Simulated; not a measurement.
# Os, PBE: a self-consistent calculation at fixed positions

Program: an electronic-structure code (development build), plane waves with its own PAW datasets. The system is an isolated atom, molecule or cluster in a periodic box.

## Input

Lengths are in Å, energies in eV and positions fractional. Keys for the starting density, mixing and convergence are left out.

```yaml
crystal:
  lattice:
    - [5.866634, 0.0, 0.0]
    - [0.0, 8.377017, 0.0]
    - [0.0, 0.0, 5.763752]
  atoms:
    - { symbol: Os, position: [0.183936, 0.936546, 0.088992] }
kpoints:
  mp_grid: { grid: [1, 1, 1], shift: [0.0, 0.0, 0.0] }
magnetization:
  spin_polarized: false
scf:
  occupations: { method: fermi_dirac }
  lower_state_search: "off"
hamiltonian:
  pseudopotentials: { kind: paw }
  xc: pbe
basis:
  ecutwfc: 420
```

## Result

- Free energy: -11374.6624 eV per cell, -11374.6624 eV per atom (its zero depends on the PAW datasets)
- Energy extrapolated to zero smearing: -11374.2994 eV per cell
- Valence electrons: 16
- k-points at the start of the run: 1
- Spin: not polarised

Electrons near each atom are the smooth valence density's integral over a sphere (radii in Å: Os 1.40). The spheres may overlap, only waves up to 11 Å⁻¹ are summed, and the values aren't ionic charges.

| Atom | Electrons |
|---|---|
| Os 1 | 14.00 |

Long-wave Fourier components of the smooth valence density, as its integral over the cell times exp(-iG·r), in electrons:

| h k l | d, Å | Re | Im |
|---|---|---|---|
| 0 1 0 | 8.377 | 13.5 | 5.69 |
| 1 0 0 | 5.867 | 5.41 | -12.3 |
| 0 0 1 | 5.764 | 11.3 | -7.06 |
| 1 1 0 | 4.805 | 9.03 | -8.53 |
| 1 -1 0 | 4.805 | 0.20 | -12.4 |
| 0 1 1 | 4.748 | 12.2 | -1.97 |
| 0 1 -1 | 4.748 | 7.10 | 10.1 |
| 0 2 0 | 4.189 | 8.13 | 8.33 |
| 1 0 1 | 4.112 | -1.64 | -11.3 |
| 1 0 -1 | 4.112 | 9.44 | -6.41 |
| 1 1 1 | 3.691 | 2.68 | -10.3 |
| 1 1 -1 | 3.691 | 10.4 | -2.09 |
| 1 -1 1 | 3.691 | -5.50 | -9.12 |
| 1 -1 -1 | 3.691 | 5.80 | -8.93 |

This state isn't known to be the ground state.
